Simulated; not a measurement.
# Na6S8As2, PBE: a self-consistent calculation at fixed positions

Program: an electronic-structure code (development build), plane waves with its own PAW datasets. The cell is a known structure type with other elements put in, at an estimated volume. It was generated, and needn't be a real material.

## Input

Lengths are in Å, energies in eV and positions fractional. Keys for the starting density, mixing and convergence are left out.

```yaml
crystal:
  lattice:
    - [7.128183, 0.0, 0.0]
    - [0.0, 7.128183, 0.0]
    - [0.0, 0.0, 7.251839]
  atoms:
    - { symbol: Na, position: [0.0, 0.5, 0.0601] }
    - { symbol: Na, position: [0.5, 0.0, 0.9399] }
    - { symbol: Na, position: [0.5, 0.0, 0.4399] }
    - { symbol: Na, position: [0.0, 0.5, 0.5601] }
    - { symbol: Na, position: [0.0, 0.0, 0.5] }
    - { symbol: Na, position: [0.5, 0.5, 0.0] }
    - { symbol: S, position: [0.2056, 0.1724, 0.1829] }
    - { symbol: S, position: [0.1724, 0.7944, 0.8171] }
    - { symbol: S, position: [0.7944, 0.8276, 0.1829] }
    - { symbol: S, position: [0.8276, 0.2056, 0.8171] }
    - { symbol: S, position: [0.7056, 0.3276, 0.3171] }
    - { symbol: S, position: [0.6724, 0.7056, 0.6829] }
    - { symbol: S, position: [0.2944, 0.6724, 0.3171] }
    - { symbol: S, position: [0.3276, 0.2944, 0.6829] }
    - { symbol: As, position: [0.0, 0.0, 0.0] }
    - { symbol: As, position: [0.5, 0.5, 0.5] }
kpoints:
  mp_grid: { grid: [3, 3, 3], shift: [0.0, 0.0, 0.0] }
magnetization:
  spin_polarized: false
scf:
  occupations: { method: gaussian, width: 0.057 }
  lower_state_search: "off"
hamiltonian:
  pseudopotentials: { kind: paw }
  xc: pbe
basis:
  ecutwfc: 420
```

## Result

- Free energy: -25858.7639 eV per cell, -1616.1727 eV per atom (its zero depends on the PAW datasets)
- Energy extrapolated to zero smearing: -25858.7639 eV per cell
- Valence electrons: 132
- k-points at the start of the run: 6
- Spin: not polarised

Electrons near each atom are the smooth valence density's integral over a sphere (radii in Å: Na 1.40, S 1.32, As 1.40). The spheres may overlap, only waves up to 11 Å⁻¹ are summed, and the values aren't ionic charges.

| Atom | Electrons |
|---|---|
| Na 1 | 8.23 |
| Na 2 | 8.23 |
| Na 3 | 8.23 |
| Na 4 | 8.23 |
| Na 5 | 8.19 |
| Na 6 | 8.19 |
| S 7 | 5.23 |
| S 8 | 5.23 |
| S 9 | 5.23 |
| S 10 | 5.23 |
| S 11 | 5.23 |
| S 12 | 5.23 |
| S 13 | 5.23 |
| S 14 | 5.23 |
| As 15 | 14.09 |
| As 16 | 14.09 |

Long-wave Fourier components of the smooth valence density, as its integral over the cell times exp(-iG·r), in electrons:

| h k l | d, Å | Re | Im |
|---|---|---|---|
| 0 1 1 | 5.083 | 15.1 | 0.00 |
| 0 1 -1 | 5.083 | 15.1 | 0.00 |
| 1 0 1 | 5.083 | 15.1 | 0.00 |
| 1 0 -1 | 5.083 | 15.1 | 0.00 |
| 1 1 0 | 5.040 | 14.1 | 0.00 |
| 1 -1 0 | 5.040 | 14.1 | 0.00 |
| 0 0 2 | 3.626 | 38.6 | 0.00 |
| 0 2 0 | 3.564 | 45.2 | 0.00 |
| 2 0 0 | 3.564 | 45.2 | 0.00 |
| 0 1 2 | 3.232 | 0.00 | 17.1 |
| 0 1 -2 | 3.232 | 0.00 | -17.1 |
| 1 0 2 | 3.232 | 0.00 | -17.1 |
| 1 0 -2 | 3.232 | 0.00 | 17.1 |
| 0 2 1 | 3.199 | 0.00 | -3.16 |

This state isn't known to be the ground state.
